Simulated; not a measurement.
# Se2ErNa, a composed functional: a self-consistent calculation at fixed positions

Program: an electronic-structure code (development build), plane waves with its own PAW datasets. The cell is a known structure type with other elements put in, at an estimated volume. It was generated, and needn't be a real material.

## Input

Lengths are in Å, energies in eV and positions fractional. Keys for the starting density, mixing and convergence are left out.

```yaml
crystal:
  lattice:
    - [2.03624552, 3.5268766, 0.0]
    - [-2.03624552, 3.5268766, 0.0]
    - [0.0, -2.35125074, 6.88570409]
  atoms:
    - { symbol: Se, position: [0.258, 0.258, 0.774] }
    - { symbol: Se, position: [0.742, 0.742, 0.226] }
    - { symbol: Er, position: [0.0, 0.0, 0.0] }
    - { symbol: Na, position: [0.5, 0.5, 0.5] }
kpoints:
  mp_grid: { grid: [5, 5, 3], shift: [0.0, 0.0, 0.0] }
magnetization:
  spin_polarized: false
scf:
  occupations: { method: gaussian, width: 0.0225 }
  lower_state_search: standard
hamiltonian:
  pseudopotentials: { kind: paw }
  xc: { exchange: r2scan, correlation: pbe }
basis:
  ecutwfc: 500
```

## Result

- Free energy: -24545.8145 eV per cell, -6136.4536 eV per atom (its zero depends on the PAW datasets)
- Energy extrapolated to zero smearing: -24545.8118 eV per cell
- Valence electrons: 63
- k-points at the start of the run: 24
- Spin: not polarised

Electrons near each atom are the smooth valence density's integral over a sphere (radii in Å: Se 1.40, Er 1.40, Na 1.40). The spheres may overlap, only waves up to 11 Å⁻¹ are summed, and the values aren't ionic charges.

| Atom | Electrons |
|---|---|
| Se 1 | 15.18 |
| Se 2 | 15.18 |
| Er 3 | 19.87 |
| Na 4 | 8.23 |

Long-wave Fourier components of the smooth valence density, as its integral over the cell times exp(-iG·r), in electrons:

| h k l | d, Å | Re | Im |
|---|---|---|---|
| 0 0 1 | 6.886 | 16.0 | 0.00 |
| 1 1 -1 | 3.477 | 7.50 | 0.00 |
| 0 1 0 | 3.477 | 7.49 | 0.00 |
| 1 0 0 | 3.477 | 7.49 | 0.00 |
| 0 0 2 | 3.443 | -0.07 | 0.00 |
| 1 1 0 | 3.338 | -0.98 | 0.00 |
| 0 1 -1 | 3.338 | -0.96 | 0.00 |
| 1 0 -1 | 3.338 | -0.96 | 0.00 |
| 0 1 1 | 2.913 | 41.8 | 0.00 |
| 1 1 -2 | 2.913 | 41.8 | 0.00 |
| 1 0 1 | 2.913 | 41.8 | 0.00 |
| 0 1 -2 | 2.682 | 2.00 | 0.00 |
| 1 1 1 | 2.682 | 2.01 | 0.00 |
| 1 0 -2 | 2.682 | 2.00 | 0.00 |

This state isn't known to be the ground state.
